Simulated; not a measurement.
# Cu2C2O6, LDA +U: a self-consistent calculation at fixed positions

Program: an electronic-structure code (development build), plane waves with its own PAW datasets. The cell is strained, with displaced atoms. It was generated, and needn't be a real material.

## Input

Lengths are in Å, energies in eV and positions fractional. Keys for the starting density, mixing and convergence are left out.

```yaml
crystal:
  lattice:
    - [4.739132, 0.022021, -0.003087]
    - [-2.350495, 4.197886, 0.025773]
    - [-0.016035, -2.775826, 5.282979]
  atoms:
    - { symbol: Cu, position: [0.00318, 0.000364, 0.998368], spin: 1.0 }
    - { symbol: Cu, position: [0.499804, 0.996493, 0.49801], spin: 1.0 }
    - { symbol: C, position: [0.247296, 0.496861, 0.749793], spin: 0.0 }
    - { symbol: C, position: [0.756438, 0.50569, 0.252837], spin: 0.0 }
    - { symbol: O, position: [0.514935, 0.495511, 0.747464], spin: 0.0 }
    - { symbol: O, position: [0.244507, 0.763626, 0.74743], spin: 0.0 }
    - { symbol: O, position: [0.986142, 0.237656, 0.751935], spin: 0.0 }
    - { symbol: O, position: [0.482733, 0.496949, 0.24882], spin: 0.0 }
    - { symbol: O, position: [0.750478, 0.234931, 0.252513], spin: 0.0 }
    - { symbol: O, position: [0.018391, 0.769265, 0.248364], spin: 0.0 }
kpoints:
  mp_grid: { grid: [5, 5, 4], shift: [0.5, 0.5, 0.0] }
magnetization:
  spin_polarized: true
scf:
  occupations: { method: gaussian, width: 0.0358 }
hamiltonian:
  pseudopotentials: { kind: paw }
  xc: lda
  hubbard:
    projectors: all-electron-ortho-atomic
    sites: [{ species: Cu, l: d, u_eff: 3.73 }]
basis:
  ecutwfc: 420
```

## Result

- Free energy: -16921.3623 eV per cell, -1692.1362 eV per atom (its zero depends on the PAW datasets)
- Energy extrapolated to zero smearing: -16921.3620 eV per cell
- Valence electrons: 82
- k-points at the start of the run: 51
- Spin: collinear
- Total spin moment of the cell: about 2.0 μB

Electrons near each atom are the smooth valence density's integral over a sphere (radii in Å: Cu 1.40, C 1.06, O 0.95). The spheres may overlap, only waves up to 11 Å⁻¹ are summed, and the values aren't ionic charges. The spin moments are the program's own, from other spheres that don't overlap.

| Atom | Electrons | Spin moment, μB |
|---|---|---|
| Cu 1 | 18.20 | 0.53 |
| Cu 2 | 18.20 | 0.53 |
| C 3 | 6.04 | -0.01 |
| C 4 | 5.97 | -0.01 |
| O 5 | 5.88 | 0.11 |
| O 6 | 5.85 | 0.11 |
| O 7 | 5.90 | 0.09 |
| O 8 | 5.88 | 0.11 |
| O 9 | 5.86 | 0.11 |
| O 10 | 5.87 | 0.09 |

Long-wave Fourier components of the smooth valence density, as its integral over the cell times exp(-iG·r), in electrons:

| h k l | d, Å | Re | Im |
|---|---|---|---|
| 0 0 1 | 5.299 | -0.16 | -0.03 |
| 0 1 -1 | 4.057 | -0.09 | -0.10 |
| 1 0 0 | 4.016 | 0.33 | -0.56 |
| 1 -1 0 | 3.989 | -0.03 | -0.23 |
| 0 1 0 | 3.737 | 18.5 | 0.09 |
| 1 0 -1 | 3.669 | 18.7 | -0.80 |
| 1 -1 1 | 3.643 | 18.8 | -0.24 |
| 1 0 1 | 2.875 | 39.0 | 0.12 |
| 0 1 -2 | 2.873 | 38.5 | -0.31 |
| 1 -1 -1 | 2.868 | 38.9 | -0.77 |
| 0 0 2 | 2.649 | -0.47 | 0.51 |
| 0 1 1 | 2.551 | 0.17 | -0.57 |
| 1 0 -2 | 2.518 | 0.11 | -0.25 |
| 1 -1 2 | 2.507 | -0.15 | 0.01 |

This state isn't known to be the ground state.
